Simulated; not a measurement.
# Yb2O4AgCd2Au, PBE: a self-consistent calculation at fixed positions

Program: an electronic-structure code (development build), plane waves with its own PAW datasets. The cell is a stack of two films. It was generated, and needn't be a real material.

## Input

Lengths are in Å, energies in eV and positions fractional. Keys for the starting density, mixing and convergence are left out.

```yaml
crystal:
  lattice:
    - [4.854406, 0.005652, 0.003944]
    - [2.422308, -4.189893, -0.004178]
    - [0.006716, 0.012091, 8.224062]
  atoms:
    - { symbol: Yb, position: [0.375124, 0.267347, 0.284318] }
    - { symbol: Yb, position: [0.715343, 0.567427, 0.401538] }
    - { symbol: O, position: [0.862237, 0.778397, 0.08309] }
    - { symbol: O, position: [0.382653, 0.736859, 0.088666] }
    - { symbol: O, position: [0.873973, 0.255297, 0.098122] }
    - { symbol: O, position: [0.042091, 0.897266, 0.348153] }
    - { symbol: Ag, position: [0.36449, 0.743997, 0.663432] }
    - { symbol: Cd, position: [0.724995, 0.040035, 0.55963] }
    - { symbol: Cd, position: [0.03497, 0.394536, 0.784466] }
    - { symbol: Au, position: [0.70815, 0.094072, 0.903144] }
kpoints:
  mp_grid: { grid: [4, 4, 3], shift: [0.5, 0.5, 0.0] }
magnetization:
  spin_polarized: false
scf:
  occupations: { method: fermi_dirac }
  lower_state_search: "off"
hamiltonian:
  pseudopotentials: { kind: paw }
  xc: pbe
basis:
  ecutwfc: 420
```

## Result

- Free energy: -67097.6569 eV per cell, -6709.7657 eV per atom (its zero depends on the PAW datasets)
- Energy extrapolated to zero smearing: -67097.5178 eV per cell
- Valence electrons: 150
- k-points at the start of the run: 24
- Spin: not polarised

Electrons near each atom are the smooth valence density's integral over a sphere (radii in Å: Yb 1.40, O 0.95, Ag 1.40, Cd 1.40, Au 1.40). The spheres may overlap, only waves up to 11 Å⁻¹ are summed, and the values aren't ionic charges.

| Atom | Electrons |
|---|---|
| Yb 1 | 22.03 |
| Yb 2 | 22.26 |
| O 3 | 5.40 |
| O 4 | 5.25 |
| O 5 | 5.38 |
| O 6 | 5.46 |
| Ag 7 | 18.07 |
| Cd 8 | 19.06 |
| Cd 9 | 18.63 |
| Au 10 | 17.92 |

Long-wave Fourier components of the smooth valence density, as its integral over the cell times exp(-iG·r), in electrons:

| h k l | d, Å | Re | Im |
|---|---|---|---|
| 0 0 1 | 8.224 | -19.9 | 1.61 |
| 1 0 0 | 4.205 | -10.4 | 23.0 |
| 1 1 0 | 4.197 | -3.45 | 8.09 |
| 0 1 0 | 4.193 | -0.70 | -9.67 |
| 0 0 2 | 4.112 | -11.0 | 13.0 |
| 1 0 1 | 3.749 | 11.5 | 6.71 |
| 1 0 -1 | 3.740 | 15.0 | -18.9 |
| 0 1 -1 | 3.740 | 11.5 | -19.7 |
| 1 1 -1 | 3.738 | -4.75 | 1.35 |
| 1 1 1 | 3.738 | 3.81 | 14.1 |
| 0 1 1 | 3.731 | -0.89 | -3.75 |
| 1 0 2 | 2.944 | -16.3 | 42.3 |
| 0 1 -2 | 2.940 | -1.56 | 31.0 |
| 1 1 -2 | 2.937 | 16.7 | 21.8 |

This state isn't known to be the ground state.
